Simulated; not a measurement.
# MnSb2O6, a composed functional: a self-consistent calculation at fixed positions

Program: an electronic-structure code (development build), plane waves with its own PAW datasets. The cell is a slab in vacuum. It was generated, and needn't be a real material.

## Input

Lengths are in Å, energies in eV and positions fractional. Keys for the starting density, mixing and convergence are left out.

```yaml
crystal:
  lattice:
    - [5.353384, 0.0, 0.0]
    - [-2.800301, 4.726529, 0.0]
    - [0.0, 0.0, 20.45148899]
  atoms:
    - { symbol: Mn, position: [0.002621, 0.99728, 0.41561766] }
    - { symbol: Sb, position: [0.340706, 0.683864, 0.53324682] }
    - { symbol: Sb, position: [0.668134, 0.363729, 0.53357194] }
    - { symbol: O, position: [0.364187, 0.030204, 0.47740357] }
    - { symbol: O, position: [0.006941, 0.383412, 0.47708231] }
    - { symbol: O, position: [0.647232, 0.651244, 0.4809008] }
    - { symbol: O, position: [0.011702, 0.687523, 0.58438234] }
    - { symbol: O, position: [0.658845, 0.028621, 0.58140234] }
    - { symbol: O, position: [0.375944, 0.38549, 0.57625255] }
kpoints:
  mp_grid: { grid: [4, 4, 1], shift: [0.5, 0.0, 0.0] }
magnetization:
  spin_polarized: false
scf:
  occupations: { method: fermi_dirac, width: 0.0662 }
  lower_state_search: "off"
hamiltonian:
  pseudopotentials: { kind: paw }
  xc: { exchange: rpw86, correlation: pbe }
efield:
  axis: 3
  dipole_correction: true
  amplitude: 0.245
basis:
  ecutwfc: 420
```

## Result

- Free energy: -20420.9044 eV per cell, -2268.9894 eV per atom (its zero depends on the PAW datasets)
- Energy extrapolated to zero smearing: -20420.8155 eV per cell
- Valence electrons: 81
- k-points at the start of the run: 8
- Spin: not polarised

Electrons near each atom are the smooth valence density's integral over a sphere (radii in Å: Mn 1.40, Sb 1.40, O 0.95). The spheres may overlap, only waves up to 11 Å⁻¹ are summed, and the values aren't ionic charges.

| Atom | Electrons |
|---|---|
| Mn 1 | 13.69 |
| Sb 2 | 13.58 |
| Sb 3 | 13.85 |
| O 4 | 5.62 |
| O 5 | 5.63 |
| O 6 | 5.72 |
| O 7 | 5.58 |
| O 8 | 5.60 |
| O 9 | 5.80 |

Long-wave Fourier components of the smooth valence density, as its integral over the cell times exp(-iG·r), in electrons:

| h k l | d, Å | Re | Im |
|---|---|---|---|
| 0 0 1 | 20.451 | -75.0 | 5.04 |
| 0 0 2 | 10.226 | 58.9 | -9.25 |
| 0 0 3 | 6.817 | -37.4 | 11.9 |
| 0 0 4 | 5.113 | 16.0 | -12.7 |
| 0 1 0 | 4.726 | -2.15 | 2.21 |
| 1 -1 0 | 4.710 | 0.55 | -2.97 |
| 1 0 0 | 4.606 | -1.87 | 0.44 |
| 0 1 1 | 4.605 | 2.69 | -10.8 |
| 0 1 -1 | 4.605 | 4.26 | 6.81 |
| 1 -1 1 | 4.590 | 0.99 | -5.79 |
| 1 -1 -1 | 4.590 | 0.38 | 11.2 |
| 1 0 1 | 4.493 | 2.66 | -9.29 |
| 1 0 -1 | 4.493 | 3.74 | 8.54 |
| 0 1 2 | 4.290 | -5.55 | 16.7 |

This state isn't known to be the ground state.
